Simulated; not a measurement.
# CaMn2As2, a composed functional: a self-consistent calculation at fixed positions

Program: an electronic-structure code (development build), plane waves with its own PAW datasets. The cell is a known structure type with other elements put in, at an estimated volume. It was generated, and needn't be a real material.

## Input

Lengths are in Å, energies in eV and positions fractional. Keys for the starting density, mixing and convergence are left out.

```yaml
crystal:
  lattice:
    - [2.121181, 3.673993, 0.0]
    - [-2.121181, 3.673993, 0.0]
    - [0.0, 0.0, 6.969595]
  atoms:
    - { symbol: Ca, position: [0.0, 0.0, 0.0] }
    - { symbol: Mn, position: [0.3333, 0.3334, 0.6342] }
    - { symbol: Mn, position: [0.6667, 0.6666, 0.3658] }
    - { symbol: As, position: [0.3333, 0.3334, 0.2507] }
    - { symbol: As, position: [0.6667, 0.6666, 0.7493] }
kpoints:
  mp_grid: { grid: [3, 3, 2], shift: [0, 0, 0] }
magnetization:
  spin_polarized: false
scf:
  occupations: { method: fermi_dirac }
hamiltonian:
  pseudopotentials: { kind: paw }
  xc:
    exchange: pbe
    correlation: pbe
    exx: { coeff: 0.421, omega: 0.219 }
basis:
  ecutwfc: 420
```

## Result

The hybrid ran on the mesh above. Its free energy and density were then corrected to a 5×5×3 mesh, by adding the change that a PBE run showed between the two meshes.

- Free energy: -19325.7299 eV per cell, -3865.1460 eV per atom (its zero depends on the PAW datasets)
- Valence electrons: 70
- k-points at the start of the run: 8
- Spin: not polarised

Electrons near each atom are the smooth valence density's integral over a sphere (radii in Å: Ca 1.40, Mn 1.40, As 1.40). The spheres may overlap, only waves up to 11 Å⁻¹ are summed, and the values aren't ionic charges.

| Atom | Electrons |
|---|---|
| Ca 1 | 8.37 |
| Mn 2 | 14.20 |
| Mn 3 | 14.20 |
| As 4 | 14.22 |
| As 5 | 14.22 |

Long-wave Fourier components of the smooth valence density, as its integral over the cell times exp(-iG·r), in electrons:

| h k l | d, Å | Re | Im |
|---|---|---|---|
| 0 0 1 | 6.970 | -9.84 | 0.00 |
| 0 1 0 | 3.674 | -16.5 | 0.00 |
| 1 0 0 | 3.674 | -16.5 | 0.00 |
| 1 1 0 | 3.674 | -16.5 | 0.00 |
| 0 0 2 | 3.485 | -18.8 | 0.00 |
| 0 1 1 | 3.250 | 8.95 | 0.00 |
| 0 1 -1 | 3.250 | 17.5 | 0.00 |
| 1 0 1 | 3.250 | 8.95 | 0.00 |
| 1 0 -1 | 3.250 | 17.5 | 0.00 |
| 1 1 1 | 3.250 | 17.5 | 0.00 |
| 1 1 -1 | 3.250 | 8.95 | 0.00 |
| 0 1 2 | 2.528 | -1.01 | 0.00 |
| 0 1 -2 | 2.528 | 30.4 | 0.00 |
| 1 0 2 | 2.528 | -1.02 | 0.00 |

This state isn't known to be the ground state.
